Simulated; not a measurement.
# Sc2MnO4, r2SCAN +U with spin-orbit coupling: a self-consistent calculation at fixed positions

Program: an electronic-structure code (development build), plane waves with its own PAW datasets. The cell is a known structure type with other elements put in, then strained and with its atoms displaced. It was generated, and needn't be a real material.

## Input

Lengths are in Å, energies in eV and positions fractional. Keys for the starting density, mixing and convergence are left out.

```yaml
crystal:
  lattice:
    - [0.052784, 3.593317, 0.036959]
    - [3.510893, 0.052784, 0.002029]
    - [1.77849, 1.762074, -5.700884]
  atoms:
    - { symbol: Sc, position: [0.390798, 0.332761, 0.30345] }
    - { symbol: Sc, position: [0.597302, 0.635032, 0.735511] }
    - { symbol: Mn, position: [0.997961, 0.022473, 0.004645], spin: 4.5, spin_axis: [0.28564, 0.283, -0.9156] }
    - { symbol: O, position: [0.487254, 0.981043, 0.005578] }
    - { symbol: O, position: [0.066294, 0.471267, 0.004415] }
    - { symbol: O, position: [0.131416, 0.148091, 0.680017] }
    - { symbol: O, position: [0.867475, 0.870209, 0.320656] }
kpoints:
  mp_grid: { grid: [5, 5, 3], shift: [0.0, 0.0, 0.5] }
magnetization:
  noncollinear: true
  spin_orbit: true
scf:
  occupations: { method: fermi_dirac }
hamiltonian:
  pseudopotentials: { kind: paw_fr }
  xc: r2scan
  hubbard:
    projectors: all-electron-ortho-atomic
    sites: [{ species: Mn, l: d, u_eff: 1.11 }]
basis:
  ecutwfc: 500
```

## Result

- Free energy: -10462.2510 eV per cell, -1494.6073 eV per atom (its zero depends on the PAW datasets)
- Energy extrapolated to zero smearing: -10462.2077 eV per cell
- Valence electrons: 61
- k-points at the start of the run: 75
- Spin: spinor wavefunctions
- Total spin moment of the cell: about (0.4, 0.4, -1.2) μB

Electrons near each atom are the smooth valence density's integral over a sphere (radii in Å: Sc 1.40, Mn 1.40, O 0.95). The spheres may overlap, only waves up to 11 Å⁻¹ are summed, and the values aren't ionic charges. The spin moments are the program's own, under a smooth weight round each atom that overlaps its neighbours', so an atom can show some of a neighbour's spin and they needn't add up to the total.

| Atom | Electrons | Spin moment (x, y, z), μB |
|---|---|---|
| Sc 1 | 9.49 | -0.05, -0.05, 0.16 |
| Sc 2 | 9.56 | -0.05, -0.05, 0.16 |
| Mn 3 | 17.75 | 0.45, 0.45, -1.44 |
| O 4 | 5.93 | 0.08, 0.08, -0.24 |
| O 5 | 6.04 | 0.12, 0.12, -0.38 |
| O 6 | 5.74 | 0.02, 0.02, -0.08 |
| O 7 | 5.75 | 0.03, 0.03, -0.10 |

Eigenvalues of the Hubbard occupation matrices (spin and orbital together):

- Mn 3 3d: 0.22 0.26 0.30 0.30 0.33 0.34 0.79 0.95 0.97 0.97

Long-wave Fourier components of the smooth valence density, as its integral over the cell times exp(-iG·r), in electrons:

| h k l | d, Å | Re | Im |
|---|---|---|---|
| 0 0 1 | 5.719 | 15.8 | -0.27 |
| 1 0 0 | 3.447 | 6.19 | -2.63 |
| 1 0 1 | 3.406 | 8.44 | -1.98 |
| 0 1 0 | 3.356 | 9.24 | -3.00 |
| 0 1 1 | 3.355 | 5.70 | -2.26 |
| 0 0 2 | 2.860 | 2.54 | 1.60 |
| 1 0 -1 | 2.642 | 9.69 | -0.31 |
| 1 0 2 | 2.587 | 11.4 | -4.55 |
| 0 1 -1 | 2.583 | 11.3 | 1.42 |
| 0 1 2 | 2.581 | 10.5 | -3.04 |
| 1 1 1 | 2.548 | 19.7 | -1.30 |
| 1 -1 0 | 2.474 | 19.5 | 3.66 |
| 1 1 0 | 2.341 | 0.14 | -0.96 |
| 1 1 2 | 2.314 | -7.43 | -0.33 |

This state isn't known to be the ground state.
